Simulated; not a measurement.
# PtTe6Ca, LDA with spin-orbit coupling: a self-consistent calculation at fixed positions

Program: an electronic-structure code (development build), plane waves with its own PAW datasets. The cell is a known structure type with other elements put in, at an estimated volume. It was generated, and needn't be a real material.

## Input

Lengths are in Å, energies in eV and positions fractional. Keys for the starting density, mixing and convergence are left out.

```yaml
crystal:
  lattice:
    - [6.839951, 0.0, 0.0]
    - [-3.419976, 5.923581, 0.0]
    - [-3.419976, 1.974527, 6.430951]
  atoms:
    - { symbol: Pt, position: [0.0, 0.0, 0.0] }
    - { symbol: Te, position: [0.245, 0.095, 0.79] }
    - { symbol: Te, position: [0.905, 0.36, 0.79] }
    - { symbol: Te, position: [0.64, 0.755, 0.79] }
    - { symbol: Te, position: [0.755, 0.905, 0.21] }
    - { symbol: Te, position: [0.095, 0.64, 0.21] }
    - { symbol: Te, position: [0.36, 0.245, 0.21] }
    - { symbol: Ca, position: [0.5, 0.5, 0.5] }
kpoints:
  mp_grid: { grid: [3, 3, 3], shift: [0.0, 0.0, 0.5] }
magnetization:
  noncollinear: true
  spin_orbit: true
scf:
  occupations: { method: fermi_dirac, width: 0.0398 }
hamiltonian:
  pseudopotentials: { kind: paw_fr }
  xc: lda
basis:
  ecutwfc: 420
```

## Result

- Free energy: -55028.6550 eV per cell, -6878.5819 eV per atom (its zero depends on the PAW datasets)
- Energy extrapolated to zero smearing: -55028.6357 eV per cell
- Valence electrons: 124
- k-points at the start of the run: 6
- Spin: spinor wavefunctions, with every site's spin moment under 0.01 μB

Electrons near each atom are the smooth valence density's integral over a sphere (radii in Å: Pt 1.40, Te 1.40, Ca 1.40). The spheres may overlap, only waves up to 11 Å⁻¹ are summed, and the values aren't ionic charges.

| Atom | Electrons |
|---|---|
| Pt 1 | 17.72 |
| Te 2 | 14.13 |
| Te 3 | 14.13 |
| Te 4 | 14.13 |
| Te 5 | 14.13 |
| Te 6 | 14.13 |
| Te 7 | 14.13 |
| Ca 8 | 8.65 |

Long-wave Fourier components of the smooth valence density, as its integral over the cell times exp(-iG·r), in electrons:

| h k l | d, Å | Re | Im |
|---|---|---|---|
| 0 0 1 | 6.431 | 28.3 | 0.00 |
| 1 0 0 | 5.663 | 13.2 | 0.00 |
| 0 1 0 | 5.663 | 13.2 | 0.00 |
| 1 -1 -1 | 5.663 | 13.2 | 0.00 |
| 1 0 -1 | 5.048 | 32.1 | 0.00 |
| 0 1 1 | 5.048 | 32.1 | 0.00 |
| 1 -1 0 | 5.048 | 32.1 | 0.00 |
| 1 0 1 | 3.740 | 13.4 | 0.00 |
| 0 1 -1 | 3.740 | 13.4 | 0.00 |
| 1 -1 -2 | 3.740 | 13.4 | 0.00 |
| 1 1 0 | 3.420 | -11.2 | 0.00 |
| 2 -1 -1 | 3.420 | -11.2 | 0.00 |
| 1 -2 -1 | 3.420 | -11.2 | 0.00 |
| 1 0 -2 | 3.233 | 4.96 | 0.00 |

This state isn't known to be the ground state.
